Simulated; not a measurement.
# Ni5Lu, a composed functional: a self-consistent calculation at fixed positions

Program: an electronic-structure code (development build), plane waves with its own PAW datasets. The cell is a crystal's, with a point defect. It was generated, and needn't be a real material.

## Input

Lengths are in Å, energies in eV and positions fractional. Keys for the starting density, mixing and convergence are left out.

```yaml
crystal:
  lattice:
    - [4.949738, -0.073351, 0.082654]
    - [-2.538393, 4.112178, 0.053363]
    - [0.067863, 0.089773, 4.007574]
  atoms:
    - { symbol: Ni, position: [0.007955, 0.018048, 0.014378], spin: 2.0 }
    - { symbol: Ni, position: [0.49796, 0.012326, 0.492586], spin: 2.0 }
    - { symbol: Lu, position: [0.506038, 0.499623, 0.512104], spin: 0.0 }
    - { symbol: Ni, position: [0.991924, 0.524663, 0.493122], spin: 2.0 }
    - { symbol: Ni, position: [0.340533, 0.672016, 0.017927], spin: 2.0 }
    - { symbol: Ni, position: [0.670437, 0.325526, 0.020104], spin: 2.0 }
kpoints:
  mp_grid: { grid: [4, 5, 5], shift: [0, 0, 0] }
magnetization:
  spin_polarized: true
scf:
  occupations: { method: fermi_dirac }
hamiltonian:
  pseudopotentials: { kind: paw }
  xc: { exchange: pbe, correlation: pbe, exx: { coeff: 0.067 } }
basis:
  ecutwfc: 420
```

## Result

- Free energy: -43925.5645 eV per cell, -7320.9274 eV per atom (its zero depends on the PAW datasets)
- Energy extrapolated to zero smearing: -43925.5161 eV per cell
- Valence electrons: 115
- k-points at the start of the run: 51
- Spin: collinear
- Total spin moment of the cell: about 1.1 μB

Electrons near each atom are the smooth valence density's integral over a sphere (radii in Å: Ni 1.38, Lu 1.40). The spheres may overlap, only waves up to 11 Å⁻¹ are summed, and the values aren't ionic charges. The spin moments are the program's own, from other spheres that don't overlap.

| Atom | Electrons | Spin moment, μB |
|---|---|---|
| Ni 1 | 17.22 | 0.69 |
| Ni 2 | 18.14 | 0.13 |
| Lu 3 | 23.62 | -0.02 |
| Ni 4 | 18.01 | 0.15 |
| Ni 5 | 17.89 | 0.14 |
| Ni 6 | 17.99 | 0.15 |

Long-wave Fourier components of the smooth valence density, as its integral over the cell times exp(-iG·r), in electrons:

| h k l | d, Å | Re | Im |
|---|---|---|---|
| 1 -1 0 | 4.287 | -11.2 | -3.75 |
| 1 0 0 | 4.169 | -20.5 | 1.13 |
| 0 1 0 | 4.071 | -18.9 | -0.72 |
| 0 0 1 | 4.003 | -4.82 | -4.89 |
| 1 0 1 | 2.967 | 16.9 | -2.22 |
| 1 -1 1 | 2.934 | 8.88 | 9.11 |
| 0 1 1 | 2.923 | 17.4 | -3.62 |
| 1 -1 -1 | 2.918 | 9.14 | 3.16 |
| 1 0 -1 | 2.814 | 16.1 | -0.58 |
| 0 1 -1 | 2.790 | 17.4 | -1.50 |
| 2 -1 0 | 2.473 | 21.9 | -2.38 |
| 1 -2 0 | 2.412 | 20.4 | 3.79 |
| 1 1 0 | 2.348 | 26.4 | -1.10 |
| 2 -2 0 | 2.144 | 35.4 | 7.58 |

This state isn't known to be the ground state.
